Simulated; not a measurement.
# Al2ISe4, PBE: a self-consistent calculation at fixed positions

Program: an electronic-structure code (development build), plane waves with its own PAW datasets. The cell is a known structure type with other elements put in, at an estimated volume. It was generated, and needn't be a real material.

## Input

Lengths are in Å, energies in eV and positions fractional. Keys for the starting density, mixing and convergence are left out.

```yaml
crystal:
  lattice:
    - [0.0, 5.953108, 0.0]
    - [5.953108, 0.0, 0.0]
    - [2.976554, 2.976554, -5.600594]
  atoms:
    - { symbol: Al, position: [0.75, 0.25, 0.5] }
    - { symbol: I, position: [0.0, 0.0, 0.0] }
    - { symbol: Se, position: [0.403, 0.413, 0.724] }
    - { symbol: Se, position: [0.587, 0.127, 0.276] }
    - { symbol: Se, position: [0.873, 0.863, 0.724] }
    - { symbol: Se, position: [0.137, 0.597, 0.276] }
    - { symbol: Al, position: [0.5, 0.5, 0.0] }
kpoints:
  mp_grid: { grid: [4, 4, 3], shift: [0.0, 0.0, 0.0] }
magnetization:
  spin_polarized: false
scf:
  occupations: { method: fermi_dirac }
  lower_state_search: "off"
hamiltonian:
  pseudopotentials: { kind: paw }
  xc: pbe
basis:
  ecutwfc: 420
```

## Result

- Free energy: -30465.2958 eV per cell, -4352.1851 eV per atom (its zero depends on the PAW datasets)
- Energy extrapolated to zero smearing: -30465.2069 eV per cell
- Valence electrons: 87
- k-points at the start of the run: 26
- Spin: not polarised

Electrons near each atom are the smooth valence density's integral over a sphere (radii in Å: Al 1.40, I 1.40, Se 1.40). The spheres may overlap, only waves up to 11 Å⁻¹ are summed, and the values aren't ionic charges.

| Atom | Electrons |
|---|---|
| Al 1 | 2.05 |
| I 2 | 15.04 |
| Se 3 | 15.01 |
| Se 4 | 15.01 |
| Se 5 | 15.01 |
| Se 6 | 15.01 |
| Al 7 | 2.08 |

Long-wave Fourier components of the smooth valence density, as its integral over the cell times exp(-iG·r), in electrons:

| h k l | d, Å | Re | Im |
|---|---|---|---|
| 0 0 1 | 5.601 | 4.99 | 0.00 |
| 0 1 0 | 5.257 | 7.75 | -0.28 |
| 0 1 1 | 5.257 | 7.74 | 0.28 |
| 1 0 0 | 5.257 | 7.75 | 0.28 |
| 1 0 1 | 5.257 | 7.74 | -0.28 |
| 1 1 1 | 4.210 | 13.4 | 0.00 |
| 1 -1 0 | 4.210 | 13.4 | 0.00 |
| 1 1 0 | 3.365 | 12.2 | 45.2 |
| 1 1 2 | 3.365 | 12.2 | -45.2 |
| 1 -1 1 | 3.365 | 12.2 | 45.2 |
| 1 -1 -1 | 3.365 | 12.2 | -45.2 |
| 0 1 2 | 3.163 | 14.8 | -1.13 |
| 0 1 -1 | 3.163 | 14.8 | 1.13 |
| 1 0 2 | 3.163 | 14.8 | 1.13 |

This state isn't known to be the ground state.
